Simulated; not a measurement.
# Ni3Sn, a composed functional: a self-consistent calculation at fixed positions

Program: an electronic-structure code (development build), plane waves with its own PAW datasets. The cell matches entry 9014006 of the Crystallography Open Database, at 0.962 times its volume per atom.

## Input

Lengths are in Å, energies in eV and positions fractional. Keys for the starting density, mixing and convergence are left out.

```yaml
crystal:
  lattice:
    - [3.68949797, 0.0, 0.0]
    - [0.0, 3.68949797, 0.0]
    - [0.0, 0.0, 3.68949797]
  atoms:
    - { symbol: Ni, position: [0.0, 0.5, 0.5] }
    - { symbol: Ni, position: [0.5, 0.0, 0.5] }
    - { symbol: Ni, position: [0.5, 0.5, 0.0] }
    - { symbol: Sn, position: [0.0, 0.0, 0.0] }
kpoints:
  mp_grid: { grid: [5, 5, 5], shift: [0.0, 0.0, 0.0] }
magnetization:
  spin_polarized: false
scf:
  occupations: { method: gaussian, width: 0.0559 }
  lower_state_search: "off"
hamiltonian:
  pseudopotentials: { kind: paw }
  xc: { exchange: { b88: 0.68, rpbe: 0.32 }, correlation: lda }
basis:
  ecutwfc: 420
```

## Result

- Free energy: -23729.2686 eV per cell, -5932.3172 eV per atom (its zero depends on the PAW datasets)
- Energy extrapolated to zero smearing: -23729.2645 eV per cell
- Valence electrons: 68
- k-points at the start of the run: 10
- Spin: not polarised

Electrons near each atom are the smooth valence density's integral over a sphere (radii in Å: Ni 1.38, Sn 1.40). The spheres may overlap, only waves up to 11 Å⁻¹ are summed, and the values aren't ionic charges.

| Atom | Electrons |
|---|---|
| Ni 1 | 17.91 |
| Ni 2 | 17.91 |
| Ni 3 | 17.91 |
| Sn 4 | 12.67 |

Long-wave Fourier components of the smooth valence density, as its integral over the cell times exp(-iG·r), in electrons:

| h k l | d, Å | Re | Im |
|---|---|---|---|
| 0 0 1 | 3.689 | -5.38 | 0.00 |
| 0 1 0 | 3.689 | -5.38 | 0.00 |
| 1 0 0 | 3.689 | -5.38 | 0.00 |
| 0 1 1 | 2.609 | -5.51 | 0.00 |
| 0 1 -1 | 2.609 | -5.51 | 0.00 |
| 1 0 1 | 2.609 | -5.51 | 0.00 |
| 1 0 -1 | 2.609 | -5.51 | 0.00 |
| 1 1 0 | 2.609 | -5.51 | 0.00 |
| 1 -1 0 | 2.609 | -5.51 | 0.00 |
| 1 1 1 | 2.130 | 38.8 | 0.00 |
| 1 1 -1 | 2.130 | 38.8 | 0.00 |
| 1 -1 1 | 2.130 | 38.8 | 0.00 |
| 1 -1 -1 | 2.130 | 38.8 | 0.00 |
| 0 0 2 | 1.845 | 34.0 | 0.00 |

This state isn't known to be the ground state.
